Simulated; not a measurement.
# Co4Ru4As4, PBEsol with spin-orbit coupling: a self-consistent calculation at fixed positions

Program: an electronic-structure code (development build), plane waves with its own PAW datasets. The cell is a known structure type with other elements put in, at an estimated volume. It was generated, and needn't be a real material.

## Input

Lengths are in Å, energies in eV and positions fractional. Keys for the starting density, mixing and convergence are left out.

```yaml
crystal:
  lattice:
    - [5.950457, 0.0, 0.0]
    - [0.0, 3.766545, 0.0]
    - [0.0, 0.0, 7.06755]
  atoms:
    - { symbol: Co, position: [0.86, 0.25, 0.06] }
    - { symbol: Co, position: [0.64, 0.75, 0.56] }
    - { symbol: Co, position: [0.36, 0.25, 0.44] }
    - { symbol: Co, position: [0.14, 0.75, 0.94] }
    - { symbol: Ru, position: [0.97, 0.25, 0.677] }
    - { symbol: Ru, position: [0.53, 0.75, 0.177] }
    - { symbol: Ru, position: [0.47, 0.25, 0.823] }
    - { symbol: Ru, position: [0.03, 0.75, 0.323] }
    - { symbol: As, position: [0.247, 0.25, 0.121] }
    - { symbol: As, position: [0.253, 0.75, 0.621] }
    - { symbol: As, position: [0.747, 0.25, 0.379] }
    - { symbol: As, position: [0.753, 0.75, 0.879] }
kpoints:
  mp_grid: { grid: [3, 5, 3], shift: [0.0, 0.0, 0.5] }
magnetization:
  noncollinear: true
  spin_orbit: true
scf:
  occupations: { method: fermi_dirac }
hamiltonian:
  pseudopotentials: { kind: paw_fr }
  xc: pbesol
basis:
  ecutwfc: 420
```

## Result

- Free energy: -62899.5200 eV per cell, -5241.6267 eV per atom (its zero depends on the PAW datasets)
- Energy extrapolated to zero smearing: -62899.2477 eV per cell
- Valence electrons: 192
- k-points at the start of the run: 12
- Spin: spinor wavefunctions, with every site's spin moment under 0.01 μB

Electrons near each atom are the smooth valence density's integral over a sphere (radii in Å: Co 1.39, Ru 1.40, As 1.40). The spheres may overlap, only waves up to 11 Å⁻¹ are summed, and the values aren't ionic charges.

| Atom | Electrons |
|---|---|
| Co 1 | 17.13 |
| Co 2 | 17.13 |
| Co 3 | 17.13 |
| Co 4 | 17.13 |
| Ru 5 | 15.14 |
| Ru 6 | 15.14 |
| Ru 7 | 15.14 |
| Ru 8 | 15.14 |
| As 9 | 14.65 |
| As 10 | 14.65 |
| As 11 | 14.65 |
| As 12 | 14.65 |

Long-wave Fourier components of the smooth valence density, as its integral over the cell times exp(-iG·r), in electrons:

| h k l | d, Å | Re | Im |
|---|---|---|---|
| 1 0 1 | 4.552 | 13.6 | 0.00 |
| 1 0 -1 | 4.552 | 13.6 | 0.00 |
| 0 0 2 | 3.534 | 15.2 | 0.00 |
| 0 1 1 | 3.324 | -11.2 | 0.00 |
| 0 1 -1 | 3.324 | 11.2 | 0.00 |
| 1 0 2 | 3.038 | -7.65 | 0.00 |
| 1 0 -2 | 3.038 | 7.65 | 0.00 |
| 2 0 0 | 2.975 | -13.5 | 0.00 |
| 1 1 1 | 2.902 | 4.02 | 0.00 |
| 1 1 -1 | 2.902 | 4.02 | 0.00 |
| 1 -1 1 | 2.902 | -4.02 | 0.00 |
| 1 -1 -1 | 2.902 | -4.02 | 0.00 |
| 2 0 1 | 2.742 | 4.75 | 0.00 |
| 2 0 -1 | 2.742 | -4.75 | 0.00 |

A later search on this cell and these settings reached a state 2.9 meV per atom lower, so the state above isn't the ground state.
